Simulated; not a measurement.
# I2AlLi, r2SCAN: a self-consistent calculation at fixed positions

Program: an electronic-structure code (development build), plane waves with its own PAW datasets. The cell is a known structure type with other elements put in, at an estimated volume. It was generated, and needn't be a real material.

## Input

Lengths are in Å, energies in eV and positions fractional. Keys for the starting density, mixing and convergence are left out.

```yaml
crystal:
  lattice:
    - [4.763814, 0.0, 0.0]
    - [-2.381907, 4.125584, 0.0]
    - [0.0, 0.0, 7.543857]
  atoms:
    - { symbol: I, position: [0.6667, 0.3333, 0.1275] }
    - { symbol: I, position: [0.3333, 0.6667, 0.6173] }
    - { symbol: Al, position: [0.3333, 0.6667, 0.0] }
    - { symbol: Li, position: [0.0, 0.0, 0.4004] }
kpoints:
  mp_grid: { grid: [4, 4, 3], shift: [0.0, 0.0, 0.5] }
magnetization:
  spin_polarized: false
scf:
  occupations: { method: fermi_dirac }
  lower_state_search: "off"
hamiltonian:
  pseudopotentials: { kind: paw }
  xc: r2scan
basis:
  ecutwfc: 500
```

## Result

- Free energy: -15803.0391 eV per cell, -3950.7598 eV per atom (its zero depends on the PAW datasets)
- Energy extrapolated to zero smearing: -15803.0375 eV per cell
- Valence electrons: 40
- k-points at the start of the run: 17
- Spin: not polarised

Electrons near each atom are the smooth valence density's integral over a sphere (radii in Å: I 1.40, Al 1.40, Li 1.40). The spheres may overlap, only waves up to 11 Å⁻¹ are summed, and the values aren't ionic charges.

| Atom | Electrons |
|---|---|
| I 1 | 15.12 |
| I 2 | 15.10 |
| Al 3 | 1.79 |
| Li 4 | 2.22 |

Long-wave Fourier components of the smooth valence density, as its integral over the cell times exp(-iG·r), in electrons:

| h k l | d, Å | Re | Im |
|---|---|---|---|
| 0 0 1 | 7.544 | -0.57 | -2.16 |
| 0 1 0 | 4.126 | -11.2 | 1.04 |
| 1 0 0 | 4.126 | -11.2 | -1.04 |
| 1 -1 0 | 4.126 | -11.3 | 1.04 |
| 0 0 2 | 3.772 | 2.36 | -22.2 |
| 1 0 1 | 3.620 | 12.3 | 12.9 |
| 1 0 -1 | 3.620 | -15.8 | 14.6 |
| 0 1 1 | 3.620 | -15.8 | -14.6 |
| 0 1 -1 | 3.620 | 12.3 | -12.9 |
| 1 -1 1 | 3.620 | -15.7 | -14.6 |
| 1 -1 -1 | 3.620 | 12.3 | -12.9 |
| 0 1 2 | 2.784 | 0.03 | 12.4 |
| 0 1 -2 | 2.784 | 0.06 | -9.66 |
| 1 0 2 | 2.784 | 0.06 | 9.66 |

This state isn't known to be the ground state.
